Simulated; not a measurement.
# Sn2IIr2Ag, r2SCAN0: a self-consistent calculation at fixed positions

Program: an electronic-structure code (development build), plane waves with its own PAW datasets. The cell is a crystal's, with a point defect. It was generated, and needn't be a real material.

## Input

Lengths are in Å, energies in eV and positions fractional. Keys for the starting density, mixing and convergence are left out.

```yaml
crystal:
  lattice:
    - [-0.010749, 5.03305, 0.007103]
    - [5.046941, -0.010749, 0.006374]
    - [2.510784, 2.503002, -5.765027]
  atoms:
    - { symbol: Sn, position: [0.371748, 0.418671, 0.229454] }
    - { symbol: Sn, position: [0.635819, 0.591064, 0.780855] }
    - { symbol: I, position: [0.992504, 0.994957, 0.017671] }
    - { symbol: Ir, position: [0.746604, 0.209323, 0.488194] }
    - { symbol: Ir, position: [0.256468, 0.755621, 0.513873] }
    - { symbol: Ag, position: [0.501071, 0.003613, 0.045353] }
kpoints:
  mp_grid: { grid: [2, 2, 2], shift: [0, 0, 0] }
magnetization:
  spin_polarized: false
scf:
  occupations: { method: fermi_dirac }
hamiltonian:
  pseudopotentials: { kind: paw }
  xc: r2scan0
basis:
  ecutwfc: 500
```

## Result

The hybrid ran on the mesh above. Its free energy and density were then corrected to a 4×4×3 mesh, by adding the change that an r2SCAN run showed between the two meshes.

- Free energy: -51091.8060 eV per cell, -8515.3010 eV per atom (its zero depends on the PAW datasets)
- Valence electrons: 98
- k-points at the start of the run: 8
- Spin: not polarised

Electrons near each atom are the smooth valence density's integral over a sphere (radii in Å: Sn 1.40, I 1.40, Ir 1.40, Ag 1.40). The spheres may overlap, only waves up to 11 Å⁻¹ are summed, and the values aren't ionic charges.

| Atom | Electrons |
|---|---|
| Sn 1 | 12.26 |
| Sn 2 | 12.21 |
| I 3 | 15.25 |
| Ir 4 | 15.57 |
| Ir 5 | 15.64 |
| Ag 6 | 18.47 |

Long-wave Fourier components of the smooth valence density, as its integral over the cell times exp(-iG·r), in electrons:

| h k l | d, Å | Re | Im |
|---|---|---|---|
| 0 0 1 | 5.772 | 5.03 | -6.24 |
| 0 1 0 | 4.629 | 14.6 | 1.05 |
| 0 1 1 | 4.620 | 8.48 | -5.58 |
| 1 0 0 | 4.618 | -17.7 | 1.08 |
| 1 0 1 | 4.609 | -16.6 | 4.64 |
| 1 -1 0 | 3.571 | -7.57 | 2.82 |
| 1 1 1 | 3.556 | -5.64 | 0.28 |
| 0 1 -1 | 3.064 | 27.3 | 4.61 |
| 1 0 -1 | 3.061 | 7.07 | -1.81 |
| 0 1 2 | 3.056 | 37.3 | -9.49 |
| 1 0 2 | 3.053 | 2.20 | 4.70 |
| 1 -1 -1 | 3.037 | 15.6 | -4.81 |
| 1 -1 1 | 3.037 | 25.0 | -0.29 |
| 1 1 0 | 3.033 | 20.4 | 3.01 |

This state isn't known to be the ground state.
